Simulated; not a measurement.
# TiCa2N2, PBEsol with spin-orbit coupling: a self-consistent calculation at fixed positions

Program: an electronic-structure code (development build), plane waves with its own PAW datasets. The cell is a known structure type with other elements put in, at an estimated volume. It was generated, and needn't be a real material.

## Input

Lengths are in Å, energies in eV and positions fractional. Keys for the starting density, mixing and convergence are left out.

```yaml
crystal:
  lattice:
    - [0.0, 3.53963035, 0.0]
    - [3.53963035, 0.0, 0.0]
    - [1.76981567, 1.76981567, -6.25166829]
  atoms:
    - { symbol: Ti, position: [0.0, 0.0, 0.0], spin: 1, spin_axis: [0.26281, 0.26281, -0.92836] }
    - { symbol: Ca, position: [0.336, 0.336, 0.328] }
    - { symbol: Ca, position: [0.664, 0.664, 0.672] }
    - { symbol: "N", position: [0.1455, 0.1455, 0.709] }
    - { symbol: "N", position: [0.8545, 0.8545, 0.291] }
kpoints:
  mp_grid: { grid: [5, 5, 3], shift: [0.5, 0.5, 0.0] }
magnetization:
  noncollinear: true
  spin_orbit: true
scf:
  occupations: { method: fermi_dirac }
hamiltonian:
  pseudopotentials: { kind: paw_fr }
  xc: pbesol
basis:
  ecutwfc: 420
```

## Result

- Free energy: -6823.0080 eV per cell, -1364.6016 eV per atom (its zero depends on the PAW datasets)
- Energy extrapolated to zero smearing: -6822.9856 eV per cell
- Valence electrons: 42
- k-points at the start of the run: 24
- Spin: spinor wavefunctions, with every site's spin moment under 0.01 μB

Electrons near each atom are the smooth valence density's integral over a sphere (radii in Å: Ti 1.40, Ca 1.40, N 1.02). The spheres may overlap, only waves up to 11 Å⁻¹ are summed, and the values aren't ionic charges.

| Atom | Electrons |
|---|---|
| Ti 1 | 11.68 |
| Ca 2 | 8.68 |
| Ca 3 | 8.68 |
| N 4 | 4.90 |
| N 5 | 4.90 |

Long-wave Fourier components of the smooth valence density, as its integral over the cell times exp(-iG·r), in electrons:

| h k l | d, Å | Re | Im |
|---|---|---|---|
| 0 0 1 | 6.252 | 0.08 | 0.00 |
| 0 1 1 | 3.406 | 6.23 | 0.00 |
| 1 0 1 | 3.406 | 6.23 | 0.00 |
| 0 1 0 | 3.406 | 6.23 | 0.00 |
| 1 0 0 | 3.406 | 6.23 | 0.00 |
| 0 0 2 | 3.126 | -5.54 | 0.00 |
| 0 1 2 | 2.698 | 11.0 | 0.00 |
| 1 0 2 | 2.698 | 11.0 | 0.00 |
| 0 1 -1 | 2.698 | 11.0 | 0.00 |
| 1 0 -1 | 2.698 | 11.0 | 0.00 |
| 1 -1 0 | 2.503 | 21.7 | 0.00 |
| 1 1 1 | 2.503 | 21.7 | 0.00 |
| 1 1 2 | 2.324 | 0.26 | 0.00 |
| 1 -1 1 | 2.324 | 0.26 | 0.00 |

This state isn't known to be the ground state.
